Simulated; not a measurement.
# Na4TlP2, a composed functional: a self-consistent calculation at fixed positions

Program: an electronic-structure code (development build), plane waves with its own PAW datasets. The cell is a known structure type with other elements put in, at an estimated volume, with no exact symmetry. It was generated, and needn't be a real material.

## Input

Lengths are in Å, energies in eV and positions fractional. Keys for the starting density, mixing and convergence are left out.

```yaml
crystal:
  lattice:
    - [4.98435195, -0.00074987, -0.00085444]
    - [-2.49282477, 4.31795965, 8.166e-05]
    - [-0.00101377, -2.87906267, 8.44575452]
  atoms:
    - { symbol: Na, position: [0.220286, 0.450113, 0.619733] }
    - { symbol: Na, position: [0.769003, 0.629613, 0.40763] }
    - { symbol: Tl, position: [0.948585, 0.004469, 0.987057] }
    - { symbol: P, position: [0.116777, 0.244431, 0.296732] }
    - { symbol: P, position: [0.879384, 0.816012, 0.753601] }
    - { symbol: Na, position: [0.359647, 0.79918, 0.232008] }
    - { symbol: Na, position: [0.567659, 0.095526, 0.788742] }
kpoints:
  mp_grid: { grid: [4, 5, 2], shift: [0.5, 0.0, 0.0] }
magnetization:
  spin_polarized: false
scf:
  occupations: { method: fermi_dirac }
  lower_state_search: "off"
hamiltonian:
  pseudopotentials: { kind: paw }
  xc: { exchange: { rpw86: 0.59, rpbe: 0.41 }, correlation: pbe }
basis:
  ecutwfc: 420
```

## Result

- Free energy: -18998.1407 eV per cell, -2714.0201 eV per atom (its zero depends on the PAW datasets)
- Energy extrapolated to zero smearing: -18998.1043 eV per cell
- Valence electrons: 59
- k-points at the start of the run: 20
- Spin: not polarised

Electrons near each atom are the smooth valence density's integral over a sphere (radii in Å: Na 1.40, Tl 1.40, P 1.39). The spheres may overlap, only waves up to 11 Å⁻¹ are summed, and the values aren't ionic charges.

| Atom | Electrons |
|---|---|
| Na 1 | 8.31 |
| Na 2 | 8.29 |
| Tl 3 | 11.76 |
| P 4 | 4.38 |
| P 5 | 5.18 |
| Na 6 | 8.31 |
| Na 7 | 8.39 |

Long-wave Fourier components of the smooth valence density, as its integral over the cell times exp(-iG·r), in electrons:

| h k l | d, Å | Re | Im |
|---|---|---|---|
| 0 0 1 | 8.445 | 0.26 | 1.99 |
| 0 1 -1 | 4.256 | 10.6 | -5.97 |
| 1 -1 0 | 4.256 | 5.20 | 7.36 |
| 1 0 0 | 4.255 | 4.09 | 0.39 |
| 0 0 2 | 4.223 | -7.27 | 4.65 |
| 0 1 0 | 4.087 | 6.53 | 5.43 |
| 1 -1 1 | 4.086 | -0.50 | 1.11 |
| 1 0 -1 | 4.086 | 7.88 | 3.38 |
| 0 1 -2 | 3.568 | -0.58 | -7.53 |
| 1 -1 -1 | 3.568 | 1.71 | 2.43 |
| 1 0 1 | 3.566 | 0.10 | 1.74 |
| 1 0 -2 | 3.286 | 29.4 | 7.31 |
| 0 1 1 | 3.286 | 28.1 | 0.66 |
| 1 -1 2 | 3.286 | 29.1 | 2.55 |

This state isn't known to be the ground state.
